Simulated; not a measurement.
# Pt2Hg2As2S6, r2SCAN: a self-consistent calculation at fixed positions

Program: an electronic-structure code (development build), plane waves with its own PAW datasets. The cell is a known structure type with other elements put in, at an estimated volume, with no exact symmetry. It was generated, and needn't be a real material.

## Input

Lengths are in Å, energies in eV and positions fractional. Keys for the starting density, mixing and convergence are left out.

```yaml
crystal:
  lattice:
    - [-7.69852885, 0.01730882, 0.07988708]
    - [-1.42444769, -5.60504765, 2.87583108]
    - [-1.44971081, 5.66101935, 2.96901401]
  atoms:
    - { symbol: Pt, position: [0.756682, 0.995287, 0.041724] }
    - { symbol: Pt, position: [0.288649, 0.996104, 0.946591] }
    - { symbol: Hg, position: [0.198206, 0.682772, 0.331905] }
    - { symbol: Hg, position: [0.721391, 0.336937, 0.715479] }
    - { symbol: As, position: [0.690725, 0.696989, 0.372598] }
    - { symbol: As, position: [0.219172, 0.360725, 0.662211] }
    - { symbol: S, position: [0.568534, 0.451916, 0.457589] }
    - { symbol: S, position: [0.096562, 0.461014, 0.447119] }
    - { symbol: S, position: [0.024944, 0.178595, 0.741719] }
    - { symbol: S, position: [0.533011, 0.734448, 0.189199] }
    - { symbol: S, position: [0.573276, 0.029768, 0.766689] }
    - { symbol: S, position: [0.06829, 0.758418, 0.031239] }
kpoints:
  mp_grid: { grid: [3, 4, 4], shift: [0.0, 0.5, 0.0] }
magnetization:
  spin_polarized: false
scf:
  occupations: { method: fermi_dirac }
  lower_state_search: "off"
hamiltonian:
  pseudopotentials: { kind: paw }
  xc: r2scan
basis:
  ecutwfc: 500
```

## Result

- Free energy: -67890.1529 eV per cell, -5657.5127 eV per atom (its zero depends on the PAW datasets)
- Energy extrapolated to zero smearing: -67890.0821 eV per cell
- Valence electrons: 142
- k-points at the start of the run: 24
- Spin: not polarised

Electrons near each atom are the smooth valence density's integral over a sphere (radii in Å: Pt 1.40, Hg 1.40, As 1.40, S 1.32). The spheres may overlap, only waves up to 11 Å⁻¹ are summed, and the values aren't ionic charges.

| Atom | Electrons |
|---|---|
| Pt 1 | 16.77 |
| Pt 2 | 16.76 |
| Hg 3 | 18.81 |
| Hg 4 | 18.64 |
| As 5 | 14.75 |
| As 6 | 14.38 |
| S 7 | 5.34 |
| S 8 | 5.70 |
| S 9 | 5.41 |
| S 10 | 5.68 |
| S 11 | 5.55 |
| S 12 | 5.39 |

Long-wave Fourier components of the smooth valence density, as its integral over the cell times exp(-iG·r), in electrons:

| h k l | d, Å | Re | Im |
|---|---|---|---|
| 1 0 0 | 6.873 | -3.32 | 0.09 |
| 0 1 -1 | 5.632 | -3.61 | -2.34 |
| 1 0 1 | 5.295 | -3.85 | 2.81 |
| 1 1 0 | 5.234 | 3.50 | 2.44 |
| 0 0 1 | 5.202 | -0.95 | 5.75 |
| 0 1 0 | 5.132 | -0.35 | 5.63 |
| 1 1 -1 | 4.364 | -9.78 | 1.38 |
| 1 -1 1 | 4.349 | 4.15 | -9.24 |
| 2 0 1 | 3.611 | -8.87 | 16.0 |
| 2 1 0 | 3.595 | 5.36 | 22.1 |
| 1 0 -1 | 3.523 | 1.38 | 2.52 |
| 1 -1 0 | 3.497 | -10.2 | 5.20 |
| 2 0 0 | 3.437 | -51.6 | -30.1 |
| 1 1 1 | 3.255 | 10.6 | -0.22 |

This state isn't known to be the ground state.
